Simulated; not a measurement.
# Ga2CaCl2, PBE: a self-consistent calculation at fixed positions

Program: an electronic-structure code (development build), plane waves with its own PAW datasets. The cell is a known structure type with other elements put in, at an estimated volume, with no exact symmetry. It was generated, and needn't be a real material.

## Input

Lengths are in Å, energies in eV and positions fractional. Keys for the starting density, mixing and convergence are left out.

```yaml
crystal:
  lattice:
    - [0.02634132, 4.66634551, 0.005328]
    - [4.75124828, 0.02634132, 0.01067119]
    - [2.37505711, 2.33948444, -6.04346217]
  atoms:
    - { symbol: Ga, position: [0.409649, 0.390295, 0.204336] }
    - { symbol: Ga, position: [0.617141, 0.601964, 0.770501] }
    - { symbol: Ca, position: [0.993438, 0.015524, 0.003332] }
    - { symbol: Cl, position: [0.747179, 0.255792, 0.503175] }
    - { symbol: Cl, position: [0.235034, 0.757568, 0.499544] }
kpoints:
  mp_grid: { grid: [4, 4, 3], shift: [0.0, 0.5, 0.0] }
magnetization:
  spin_polarized: false
scf:
  occupations: { method: fermi_dirac, width: 0.0804 }
  lower_state_search: "off"
hamiltonian:
  pseudopotentials: { kind: paw }
  xc: pbe
basis:
  ecutwfc: 420
```

## Result

- Free energy: -11544.4048 eV per cell, -2308.8810 eV per atom (its zero depends on the PAW datasets)
- Energy extrapolated to zero smearing: -11544.3860 eV per cell
- Valence electrons: 50
- k-points at the start of the run: 24
- Spin: not polarised

Electrons near each atom are the smooth valence density's integral over a sphere (radii in Å: Ga 1.40, Ca 1.40, Cl 1.28). The spheres may overlap, only waves up to 11 Å⁻¹ are summed, and the values aren't ionic charges.

| Atom | Electrons |
|---|---|
| Ga 1 | 11.70 |
| Ga 2 | 11.70 |
| Ca 3 | 8.23 |
| Cl 4 | 6.16 |
| Cl 5 | 6.16 |

Long-wave Fourier components of the smooth valence density, as its integral over the cell times exp(-iG·r), in electrons:

| h k l | d, Å | Re | Im |
|---|---|---|---|
| 0 0 1 | 6.051 | 1.06 | 0.30 |
| 0 1 0 | 4.429 | -9.80 | -1.12 |
| 0 1 1 | 4.416 | -9.29 | -2.52 |
| 1 0 0 | 4.357 | -9.50 | 1.72 |
| 1 0 1 | 4.351 | -9.65 | 0.21 |
| 1 1 1 | 3.348 | 16.8 | -0.13 |
| 1 -1 0 | 3.311 | 16.7 | -2.02 |
| 0 1 -1 | 3.082 | 13.5 | -0.87 |
| 0 1 2 | 3.068 | 13.8 | 0.73 |
| 1 0 -1 | 3.055 | 13.1 | -0.89 |
| 1 0 2 | 3.048 | 14.7 | 0.65 |
| 0 0 2 | 3.026 | -3.46 | -2.98 |
| 1 1 0 | 2.935 | 16.8 | -0.48 |
| 1 1 2 | 2.924 | 15.1 | -0.26 |

This state isn't known to be the ground state.
